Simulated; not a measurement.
# Br3PbCs, PBE: a self-consistent calculation at fixed positions

Program: an electronic-structure code (development build), plane waves with its own PAW datasets. The cell matches entry 1533063 of the Crystallography Open Database, at 0.977 times its volume per atom.

## Input

Lengths are in Å, energies in eV and positions fractional. Keys for the starting density, mixing and convergence are left out.

```yaml
crystal:
  lattice:
    - [5.82546, 0.0, 0.0]
    - [0.0, 5.82546, 0.0]
    - [0.0, 0.0, 5.82546]
  atoms:
    - { symbol: Br, position: [0.0, 0.5, 0.5] }
    - { symbol: Br, position: [0.5, 0.0, 0.5] }
    - { symbol: Br, position: [0.5, 0.5, 0.0] }
    - { symbol: Pb, position: [0.5, 0.5, 0.5] }
    - { symbol: Cs, position: [0.0, 0.0, 0.0] }
kpoints:
  mp_grid: { grid: [3, 3, 3], shift: [0.5, 0.5, 0.5] }
magnetization:
  spin_polarized: false
scf:
  occupations: { method: fermi_dirac }
  lower_state_search: "off"
hamiltonian:
  pseudopotentials: { kind: paw }
  xc: pbe
basis:
  ecutwfc: 420
```

## Result

- Free energy: -25933.0244 eV per cell, -5186.6049 eV per atom (its zero depends on the PAW datasets)
- Energy extrapolated to zero smearing: -25933.0243 eV per cell
- Valence electrons: 44
- k-points at the start of the run: 4
- Spin: not polarised

Electrons near each atom are the smooth valence density's integral over a sphere (radii in Å: Br 1.40, Pb 1.40, Cs 1.40). The spheres may overlap, only waves up to 11 Å⁻¹ are summed, and the values aren't ionic charges.

| Atom | Electrons |
|---|---|
| Br 1 | 6.10 |
| Br 2 | 6.10 |
| Br 3 | 6.10 |
| Pb 4 | 11.88 |
| Cs 5 | 6.67 |

Long-wave Fourier components of the smooth valence density, as its integral over the cell times exp(-iG·r), in electrons:

| h k l | d, Å | Re | Im |
|---|---|---|---|
| 0 0 1 | 5.825 | -10.6 | 0.00 |
| 0 1 0 | 5.825 | -10.6 | 0.00 |
| 1 0 0 | 5.825 | -10.6 | 0.00 |
| 0 1 1 | 4.119 | 9.89 | 0.00 |
| 0 1 -1 | 4.119 | 9.89 | 0.00 |
| 1 0 1 | 4.119 | 9.89 | 0.00 |
| 1 0 -1 | 4.119 | 9.89 | 0.00 |
| 1 1 0 | 4.119 | 9.89 | 0.00 |
| 1 -1 0 | 4.119 | 9.89 | 0.00 |
| 1 1 1 | 3.363 | 5.87 | 0.00 |
| 1 1 -1 | 3.363 | 5.87 | 0.00 |
| 1 -1 1 | 3.363 | 5.87 | 0.00 |
| 1 -1 -1 | 3.363 | 5.87 | 0.00 |
| 0 0 2 | 2.913 | 18.2 | 0.00 |

This state isn't known to be the ground state.
